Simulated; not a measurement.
# Pd4Sm4Pb2, r2SCAN: a self-consistent calculation at fixed positions

Program: an electronic-structure code (development build), plane waves with its own PAW datasets. The cell is strained, with displaced atoms. It was generated, and needn't be a real material.

## Input

Lengths are in Å, energies in eV and positions fractional. Keys for the starting density, mixing and convergence are left out.

```yaml
crystal:
  lattice:
    - [7.919298, -0.027625, 0.0434]
    - [-0.027625, 7.999935, 0.012756]
    - [0.020888, 0.00614, 3.807662]
  atoms:
    - { symbol: Pd, position: [0.368447, 0.877159, 0.019249] }
    - { symbol: Pd, position: [0.122078, 0.356047, 0.041739] }
    - { symbol: Pd, position: [0.616009, 0.133857, 0.987628] }
    - { symbol: Pd, position: [0.865567, 0.615259, 0.977138] }
    - { symbol: Sm, position: [0.177395, 0.684727, 0.478384] }
    - { symbol: Sm, position: [0.302012, 0.157551, 0.465283] }
    - { symbol: Sm, position: [0.819494, 0.329444, 0.515086] }
    - { symbol: Sm, position: [0.686571, 0.818632, 0.446442] }
    - { symbol: Pb, position: [0.986641, 0.018597, 0.99196] }
    - { symbol: Pb, position: [0.490841, 0.496961, 0.005303] }
kpoints:
  mp_grid: { grid: [3, 3, 5], shift: [0.5, 0.5, 0.5] }
magnetization:
  spin_polarized: false
scf:
  occupations: { method: fermi_dirac }
  lower_state_search: standard
hamiltonian:
  pseudopotentials: { kind: paw }
  xc: r2scan
basis:
  ecutwfc: 500
```

## Result

- Free energy: -84805.1830 eV per cell, -8480.5183 eV per atom (its zero depends on the PAW datasets)
- Energy extrapolated to zero smearing: -84804.8326 eV per cell
- Valence electrons: 164
- k-points at the start of the run: 23
- Spin: not polarised

Electrons near each atom are the smooth valence density's integral over a sphere (radii in Å: Pd 1.40, Sm 1.40, Pb 1.40). The spheres may overlap, only waves up to 11 Å⁻¹ are summed, and the values aren't ionic charges.

| Atom | Electrons |
|---|---|
| Pd 1 | 17.39 |
| Pd 2 | 17.38 |
| Pd 3 | 17.33 |
| Pd 4 | 17.38 |
| Sm 5 | 13.70 |
| Sm 6 | 13.75 |
| Sm 7 | 13.73 |
| Sm 8 | 13.70 |
| Pb 9 | 12.14 |
| Pb 10 | 12.07 |

Long-wave Fourier components of the smooth valence density, as its integral over the cell times exp(-iG·r), in electrons:

| h k l | d, Å | Re | Im |
|---|---|---|---|
| 0 1 0 | 8.000 | 1.48 | -3.02 |
| 1 0 0 | 7.919 | 1.52 | -0.17 |
| 1 -1 0 | 5.648 | -16.4 | -2.07 |
| 1 1 0 | 5.608 | -17.5 | -6.97 |
| 0 2 0 | 4.000 | -8.54 | -2.63 |
| 2 0 0 | 3.959 | -11.6 | 1.23 |
| 0 0 1 | 3.808 | 31.5 | -8.26 |
| 1 -2 0 | 3.580 | -9.37 | 1.98 |
| 1 2 0 | 3.560 | 5.21 | 0.66 |
| 2 -1 0 | 3.558 | 11.3 | 3.41 |
| 2 1 0 | 3.539 | -12.9 | -4.82 |
| 1 0 1 | 3.446 | -9.24 | 2.28 |
| 0 1 1 | 3.442 | 1.08 | -5.37 |
| 0 1 -1 | 3.434 | -1.33 | -2.41 |

This state isn't known to be the ground state.
